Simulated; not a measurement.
# BiO8Be2Ag, PBEsol: a self-consistent calculation at fixed positions

Program: an electronic-structure code (development build), plane waves with its own PAW datasets. The cell is a known structure type with other elements put in, at an estimated volume, with no exact symmetry. It was generated, and needn't be a real material.

## Input

Lengths are in Å, energies in eV and positions fractional. Keys for the starting density, mixing and convergence are left out.

```yaml
crystal:
  lattice:
    - [-0.08491348, 5.00284227, -0.01043482]
    - [4.86488577, -0.08491348, 0.07197557]
    - [2.30605517, 2.47113204, -5.94367634]
  atoms:
    - { symbol: Bi, position: [0.50065, 0.474701, 0.022086] }
    - { symbol: O, position: [0.184425, 0.360802, 0.845781] }
    - { symbol: O, position: [0.654299, 0.046366, 0.138441] }
    - { symbol: O, position: [0.926958, 0.838037, 0.874597] }
    - { symbol: O, position: [0.187153, 0.799273, 0.166868] }
    - { symbol: Be, position: [0.011541, 0.014362, 0.001136] }
    - { symbol: O, position: [0.741372, 0.42604, 0.6454] }
    - { symbol: O, position: [0.59167, 0.394643, 0.335541] }
    - { symbol: O, position: [0.556803, 0.924819, 0.679493] }
    - { symbol: O, position: [0.084906, 0.221644, 0.315753] }
    - { symbol: Ag, position: [0.244096, 0.745011, 0.480882] }
    - { symbol: Be, position: [0.735109, 0.249103, 0.505039] }
kpoints:
  mp_grid: { grid: [4, 4, 3], shift: [0.0, 0.0, 0.5] }
magnetization:
  spin_polarized: false
scf:
  occupations: { method: gaussian, width: 0.0148 }
  lower_state_search: "off"
hamiltonian:
  pseudopotentials: { kind: paw }
  xc: pbesol
basis:
  ecutwfc: 420
```

## Result

- Free energy: -24415.1146 eV per cell, -2034.5929 eV per atom (its zero depends on the PAW datasets)
- Energy extrapolated to zero smearing: -24415.1135 eV per cell
- Valence electrons: 86
- k-points at the start of the run: 26
- Spin: not polarised

Electrons near each atom are the smooth valence density's integral over a sphere (radii in Å: Bi 1.40, O 0.95, Be 1.31, Ag 1.40). The spheres may overlap, only waves up to 11 Å⁻¹ are summed, and the values aren't ionic charges.

| Atom | Electrons |
|---|---|
| Bi 1 | 12.55 |
| O 2 | 5.41 |
| O 3 | 5.42 |
| O 4 | 5.45 |
| O 5 | 5.41 |
| Be 6 | 3.94 |
| O 7 | 5.46 |
| O 8 | 5.48 |
| O 9 | 5.38 |
| O 10 | 5.40 |
| Ag 11 | 17.65 |
| Be 12 | 4.81 |

Long-wave Fourier components of the smooth valence density, as its integral over the cell times exp(-iG·r), in electrons:

| h k l | d, Å | Re | Im |
|---|---|---|---|
| 0 0 1 | 5.973 | -2.08 | -4.60 |
| 1 0 1 | 4.618 | -10.0 | 11.2 |
| 1 0 0 | 4.607 | -8.45 | -10.2 |
| 0 1 0 | 4.548 | -7.26 | 8.18 |
| 0 1 1 | 4.458 | -5.00 | -10.7 |
| 1 -1 0 | 3.547 | -6.56 | -1.73 |
| 1 1 1 | 3.427 | -7.23 | -2.40 |
| 0 1 -1 | 3.125 | 1.20 | -6.66 |
| 1 0 2 | 3.120 | 4.10 | 1.26 |
| 1 0 -1 | 3.110 | 2.85 | 6.24 |
| 1 -1 1 | 3.082 | 19.4 | 4.05 |
| 0 1 2 | 3.038 | -4.46 | 7.91 |
| 1 -1 -1 | 3.019 | 23.9 | -0.56 |
| 1 1 0 | 2.996 | 21.0 | 4.12 |

This state isn't known to be the ground state.
